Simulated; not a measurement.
# Se4Tl, r2SCAN: a self-consistent calculation at fixed positions

Program: an electronic-structure code (development build), plane waves with its own PAW datasets. The system is an isolated atom, molecule or cluster in a periodic box.

## Input

Lengths are in Å, energies in eV and positions fractional. Keys for the starting density, mixing and convergence are left out.

```yaml
crystal:
  lattice:
    - [12.878825, 0.0, 0.0]
    - [0.0, 12.878825, 0.0]
    - [0.0, 0.0, 12.878825]
  atoms:
    - { symbol: Se, position: [0.432896675, 0.367583245, 0.292003463] }
    - { symbol: Se, position: [0.567103325, 0.367583245, 0.707996537] }
    - { symbol: Se, position: [0.432896675, 0.632416755, 0.292003463] }
    - { symbol: Se, position: [0.567103325, 0.632416755, 0.707996537] }
    - { symbol: Tl, position: [0.5, 0.5, 0.5] }
kpoints:
  mp_grid: { grid: [1, 1, 1], shift: [0.0, 0.0, 0.0] }
magnetization:
  spin_polarized: true
scf:
  occupations: { method: fermi_dirac }
hamiltonian:
  pseudopotentials: { kind: paw }
  xc: r2scan
basis:
  ecutwfc: 500
```

## Result

- Free energy: -33363.6261 eV per cell, -6672.7252 eV per atom (its zero depends on the PAW datasets)
- Energy extrapolated to zero smearing: -33363.5790 eV per cell
- Valence electrons: 77
- k-points at the start of the run: 1 (the crystal's symmetry wasn't imposed)
- Spin: collinear
- Total spin moment of the cell: about 7.0 μB

Electrons near each atom are the smooth valence density's integral over a sphere (radii in Å: Se 1.40, Tl 1.40). The spheres may overlap, only waves up to 11 Å⁻¹ are summed, and the values aren't ionic charges. The spin moments are the program's own, from other spheres that don't overlap.

| Atom | Electrons | Spin moment, μB |
|---|---|---|
| Se 1 | 14.53 | 1.41 |
| Se 2 | 14.53 | 1.41 |
| Se 3 | 14.53 | 1.41 |
| Se 4 | 14.53 | 1.41 |
| Tl 5 | 11.09 | 0.06 |

Long-wave Fourier components of the smooth valence density, as its integral over the cell times exp(-iG·r), in electrons:

| h k l | d, Å | Re | Im |
|---|---|---|---|
| 0 0 1 | 12.879 | -28.5 | 0.00 |
| 0 1 0 | 12.879 | -54.3 | 0.00 |
| 1 0 0 | 12.879 | -69.4 | 0.00 |
| 0 1 1 | 9.107 | 22.4 | 0.00 |
| 0 1 -1 | 9.107 | 22.4 | 0.00 |
| 1 0 1 | 9.107 | 2.18 | 0.00 |
| 1 0 -1 | 9.107 | 50.5 | 0.00 |
| 1 1 0 | 9.107 | 49.3 | -0.02 |
| 1 -1 0 | 9.107 | 49.3 | 0.02 |
| 1 1 1 | 7.436 | -4.97 | -0.02 |
| 1 1 -1 | 7.436 | -36.7 | -0.04 |
| 1 -1 1 | 7.436 | -4.97 | 0.02 |
| 1 -1 -1 | 7.436 | -36.7 | 0.04 |
| 0 0 2 | 6.439 | -39.2 | 0.00 |

This state isn't known to be the ground state.
